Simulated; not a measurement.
# Tl2S2Zr2, PBE: a self-consistent calculation at fixed positions

Program: an electronic-structure code (development build), plane waves with its own PAW datasets. The cell is a known structure type with other elements put in, at an estimated volume. It was generated, and needn't be a real material.

## Input

Lengths are in Å, energies in eV and positions fractional. Keys for the starting density, mixing and convergence are left out.

```yaml
crystal:
  lattice:
    - [3.854412, 0.0, 0.0]
    - [0.0, 3.854412, 0.0]
    - [0.0, 0.0, 8.891524]
  atoms:
    - { symbol: Tl, position: [0.0, 0.0, 0.0] }
    - { symbol: Tl, position: [0.5, 0.5, 0.0] }
    - { symbol: S, position: [0.5, 0.0, 0.6219] }
    - { symbol: S, position: [0.0, 0.5, 0.3781] }
    - { symbol: Zr, position: [0.5, 0.0, 0.2574] }
    - { symbol: Zr, position: [0.0, 0.5, 0.7426] }
kpoints:
  mp_grid: { grid: [5, 5, 2], shift: [0.0, 0.0, 0.5] }
magnetization:
  spin_polarized: false
scf:
  occupations: { method: fermi_dirac }
  lower_state_search: "off"
hamiltonian:
  pseudopotentials: { kind: paw }
  xc: pbe
basis:
  ecutwfc: 420
```

## Result

- Free energy: -33062.1457 eV per cell, -5510.3576 eV per atom (its zero depends on the PAW datasets)
- Energy extrapolated to zero smearing: -33062.1121 eV per cell
- Valence electrons: 62
- k-points at the start of the run: 6
- Spin: not polarised

Electrons near each atom are the smooth valence density's integral over a sphere (radii in Å: Tl 1.40, S 1.32, Zr 1.40). The spheres may overlap, only waves up to 11 Å⁻¹ are summed, and the values aren't ionic charges.

| Atom | Electrons |
|---|---|
| Tl 1 | 11.73 |
| Tl 2 | 11.73 |
| S 3 | 5.19 |
| S 4 | 5.19 |
| Zr 5 | 9.80 |
| Zr 6 | 9.80 |

Long-wave Fourier components of the smooth valence density, as its integral over the cell times exp(-iG·r), in electrons:

| h k l | d, Å | Re | Im |
|---|---|---|---|
| 0 0 1 | 8.892 | 15.0 | 0.00 |
| 0 0 2 | 4.446 | 2.78 | 0.00 |
| 0 1 1 | 3.536 | 0.00 | -9.15 |
| 0 1 -1 | 3.536 | 0.00 | 9.15 |
| 1 0 1 | 3.536 | 0.00 | 9.15 |
| 1 0 -1 | 3.536 | 0.00 | -9.15 |
| 0 0 3 | 2.964 | 18.2 | 0.00 |
| 0 1 2 | 2.912 | 0.00 | -4.04 |
| 0 1 -2 | 2.912 | 0.00 | 4.04 |
| 1 0 2 | 2.912 | 0.00 | 4.04 |
| 1 0 -2 | 2.912 | 0.00 | -4.04 |
| 1 1 0 | 2.725 | -2.32 | 0.00 |
| 1 -1 0 | 2.725 | -2.32 | 0.00 |
| 1 1 1 | 2.606 | 14.9 | 0.00 |

This state isn't known to be the ground state.
